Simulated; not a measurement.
# Cr2O2Br2, r2SCANh: a self-consistent calculation at fixed positions

Program: an electronic-structure code (development build), plane waves with its own PAW datasets. The cell is strained, with displaced atoms. It was generated, and needn't be a real material.

## Input

Lengths are in Å, energies in eV and positions fractional. Keys for the starting density, mixing and convergence are left out.

```yaml
crystal:
  lattice:
    - [3.737282, 0.013479, 0.027999]
    - [0.011277, 3.120218, -0.017775]
    - [0.060593, -0.045977, 8.072519]
  atoms:
    - { symbol: Cr, position: [0.215152, 0.219855, 0.116585], spin: 3.0 }
    - { symbol: Cr, position: [0.639817, 0.733552, 0.879754], spin: -3.0 }
    - { symbol: O, position: [0.222087, 0.771576, 0.947152], spin: 0.0 }
    - { symbol: O, position: [0.722965, 0.191644, 0.045606], spin: 0.0 }
    - { symbol: Br, position: [0.230052, 0.713127, 0.315869], spin: 0.0 }
    - { symbol: Br, position: [0.730884, 0.279483, 0.691676], spin: 0.0 }
kpoints:
  mp_grid: { grid: [3, 4, 1], shift: [0, 0, 0] }
magnetization:
  spin_polarized: true
scf:
  occupations: { method: cold, width: 0.1151 }
hamiltonian:
  pseudopotentials: { kind: paw }
  xc: r2scanh
basis:
  ecutwfc: 500
```

## Result

The hybrid ran on the mesh above. Its free energy and density were then corrected to a 5×6×3 mesh, by adding the change that an r2SCAN run showed between the two meshes.

- Free energy: -13488.7419 eV per cell, -2248.1236 eV per atom (its zero depends on the PAW datasets)
- Valence electrons: 54
- k-points at the start of the run: 7
- Spin: collinear
- Total spin moment of the cell: about 0.0 μB

Electrons near each atom are the smooth valence density's integral over a sphere (radii in Å: Cr 1.40, O 0.95, Br 1.40). The spheres may overlap, only waves up to 11 Å⁻¹ are summed, and the values aren't ionic charges. The spin moments are the program's own, from other spheres that don't overlap.

| Atom | Electrons | Spin moment, μB |
|---|---|---|
| Cr 1 | 14.16 | 2.33 |
| Cr 2 | 14.88 | -1.99 |
| O 3 | 5.93 | -0.05 |
| O 4 | 5.82 | 0.01 |
| Br 5 | 6.42 | 0.00 |
| Br 6 | 6.52 | 0.00 |

Long-wave Fourier components of the smooth valence density, as its integral over the cell times exp(-iG·r), in electrons:

| h k l | d, Å | Re | Im |
|---|---|---|---|
| 0 0 1 | 8.071 | 25.5 | 0.58 |
| 0 0 2 | 4.036 | 4.00 | 0.73 |
| 1 0 0 | 3.737 | -4.41 | -2.10 |
| 1 0 1 | 3.411 | -18.4 | -7.57 |
| 1 0 -1 | 3.372 | 12.2 | 4.70 |
| 0 1 0 | 3.120 | 1.80 | 0.38 |
| 0 1 -1 | 2.921 | 13.0 | 2.01 |
| 0 1 1 | 2.899 | -6.73 | -1.91 |
| 1 0 2 | 2.763 | -7.29 | -6.65 |
| 1 0 -2 | 2.722 | 7.04 | 5.77 |
| 0 0 3 | 2.691 | -1.54 | -0.30 |
| 0 1 -2 | 2.482 | 25.3 | 2.66 |
| 0 1 2 | 2.455 | -20.4 | -3.08 |
| 1 1 0 | 2.404 | -2.45 | -6.28 |

This state isn't known to be the ground state. A hybrid can settle in a wrong state on a partly filled d or f shell, so these values are doubtful.
